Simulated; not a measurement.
# BaZrO3, a composed functional: a self-consistent calculation at fixed positions

Program: an electronic-structure code (development build), plane waves with its own PAW datasets. The cell is a known structure type with other elements put in, at an estimated volume. It was generated, and needn't be a real material.

## Input

Lengths are in Å, energies in eV and positions fractional. Keys for the starting density, mixing and convergence are left out.

```yaml
crystal:
  lattice:
    - [4.278365, 0.0, 0.0]
    - [0.0, 4.278365, 0.0]
    - [0.0, 0.0, 4.278365]
  atoms:
    - { symbol: Ba, position: [0.0, 0.0, 0.0] }
    - { symbol: Zr, position: [0.5, 0.5, 0.5] }
    - { symbol: O, position: [0.5, 0.5, 0.0] }
    - { symbol: O, position: [0.0, 0.5, 0.5] }
    - { symbol: O, position: [0.5, 0.0, 0.5] }
kpoints:
  mp_grid: { grid: [3, 3, 3], shift: [0, 0, 0] }
magnetization:
  spin_polarized: false
scf:
  occupations: { method: fermi_dirac, width: 0.0637 }
hamiltonian:
  pseudopotentials: { kind: paw }
  xc:
    exchange: pbe
    correlation: pbe
    exx: [{ coeff: 0.398, omega: 0.536 }, { coeff: 0.088 }]
basis:
  ecutwfc: 420
```

## Result

The hybrid ran on the mesh above. Its free energy and density were then corrected to a 4×4×4 mesh, by adding the change that a PBE run showed between the two meshes.

- Free energy: -11854.4025 eV per cell, -2370.8805 eV per atom (its zero depends on the PAW datasets)
- Valence electrons: 40
- k-points at the start of the run: 4
- Spin: not polarised

Electrons near each atom are the smooth valence density's integral over a sphere (radii in Å: Ba 1.40, Zr 1.40, O 0.95). The spheres may overlap, only waves up to 11 Å⁻¹ are summed, and the values aren't ionic charges.

| Atom | Electrons |
|---|---|
| Ba 1 | 7.31 |
| Zr 2 | 10.13 |
| O 3 | 5.74 |
| O 4 | 5.74 |
| O 5 | 5.74 |

Long-wave Fourier components of the smooth valence density, as its integral over the cell times exp(-iG·r), in electrons:

| h k l | d, Å | Re | Im |
|---|---|---|---|
| 0 0 1 | 4.278 | -7.72 | 0.00 |
| 0 1 0 | 4.278 | -7.72 | 0.00 |
| 1 0 0 | 4.278 | -7.72 | 0.00 |
| 0 1 1 | 3.025 | 4.67 | 0.00 |
| 0 1 -1 | 3.025 | 4.67 | 0.00 |
| 1 0 1 | 3.025 | 4.67 | 0.00 |
| 1 0 -1 | 3.025 | 4.67 | 0.00 |
| 1 1 0 | 3.025 | 4.67 | 0.00 |
| 1 -1 0 | 3.025 | 4.67 | 0.00 |
| 1 1 1 | 2.470 | 9.45 | 0.00 |
| 1 1 -1 | 2.470 | 9.45 | 0.00 |
| 1 -1 1 | 2.470 | 9.45 | 0.00 |
| 1 -1 -1 | 2.470 | 9.45 | 0.00 |
| 0 0 2 | 2.139 | 15.0 | 0.00 |

This state isn't known to be the ground state.
